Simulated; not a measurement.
# Al2BO6, PBE: a self-consistent calculation at fixed positions

Program: an electronic-structure code (development build), plane waves with its own PAW datasets. The cell is a crystal's, with a point defect. It was generated, and needn't be a real material.

## Input

Lengths are in Å, energies in eV and positions fractional. Keys for the starting density, mixing and convergence are left out.

```yaml
crystal:
  lattice:
    - [4.55067, -0.010078, -0.020729]
    - [-2.284063, 3.929996, 0.024263]
    - [-2.299521, 1.32983, 4.61959]
  atoms:
    - { symbol: Al, position: [0.012796, 0.015541, 0.021042] }
    - { symbol: Al, position: [0.479304, 0.503714, 0.484061] }
    - { symbol: B, position: [0.225992, 0.732073, 0.749955] }
    - { symbol: O, position: [0.956085, 0.750886, 0.769467] }
    - { symbol: O, position: [0.224712, 0.435314, 0.739058] }
    - { symbol: O, position: [0.570069, 0.074743, 0.751412] }
    - { symbol: O, position: [0.035529, 0.204601, 0.233198] }
    - { symbol: O, position: [0.73576, 0.551257, 0.242346] }
    - { symbol: O, position: [0.424611, 0.950425, 0.249852] }
kpoints:
  mp_grid: { grid: [5, 5, 4], shift: [0.0, 0.5, 0.5] }
magnetization:
  spin_polarized: true
scf:
  occupations: { method: fermi_dirac }
hamiltonian:
  pseudopotentials: { kind: paw }
  xc: pbe
total_charge: 1
basis:
  ecutwfc: 420
```

## Result

- Free energy: -4641.5582 eV per cell, -515.7287 eV per atom (its zero depends on the PAW datasets)
- Energy extrapolated to zero smearing: -4641.5056 eV per cell
- Valence electrons: 44
- k-points at the start of the run: 50
- Spin: collinear
- Total spin moment of the cell: about 4.0 μB

Electrons near each atom are the smooth valence density's integral over a sphere (radii in Å: Al 1.40, B 1.15, O 0.95). The spheres may overlap, only waves up to 11 Å⁻¹ are summed, and the values aren't ionic charges. The spin moments are the program's own, from other spheres that don't overlap.

| Atom | Electrons | Spin moment, μB |
|---|---|---|
| Al 1 | 4.19 | 0.00 |
| Al 2 | 2.78 | -0.01 |
| B 3 | 4.93 | 0.00 |
| O 4 | 5.85 | 0.15 |
| O 5 | 5.86 | 0.15 |
| O 6 | 5.66 | 0.35 |
| O 7 | 5.53 | 0.72 |
| O 8 | 5.36 | 1.01 |
| O 9 | 5.45 | 0.86 |

Long-wave Fourier components of the smooth valence density, as its integral over the cell times exp(-iG·r), in electrons:

| h k l | d, Å | Re | Im |
|---|---|---|---|
| 0 0 1 | 4.604 | 1.18 | 1.76 |
| 1 -1 -1 | 3.804 | 1.26 | 2.81 |
| 1 0 0 | 3.775 | 1.45 | -1.61 |
| 0 1 0 | 3.768 | 1.17 | 0.49 |
| 0 1 1 | 3.423 | -2.07 | -1.52 |
| 1 0 -1 | 3.422 | -1.89 | -0.60 |
| 1 -1 0 | 3.408 | -2.72 | -0.95 |
| 1 -1 -2 | 2.613 | 1.80 | 1.43 |
| 1 0 1 | 2.588 | 4.44 | 1.48 |
| 0 1 -1 | 2.583 | 3.40 | 1.65 |
| 0 0 2 | 2.302 | -21.7 | -0.68 |
| 2 -1 -1 | 2.275 | -9.90 | -0.33 |
| 1 -2 -1 | 2.273 | -11.0 | 0.91 |
| 0 1 2 | 2.267 | -2.43 | 0.38 |

This state isn't known to be the ground state.
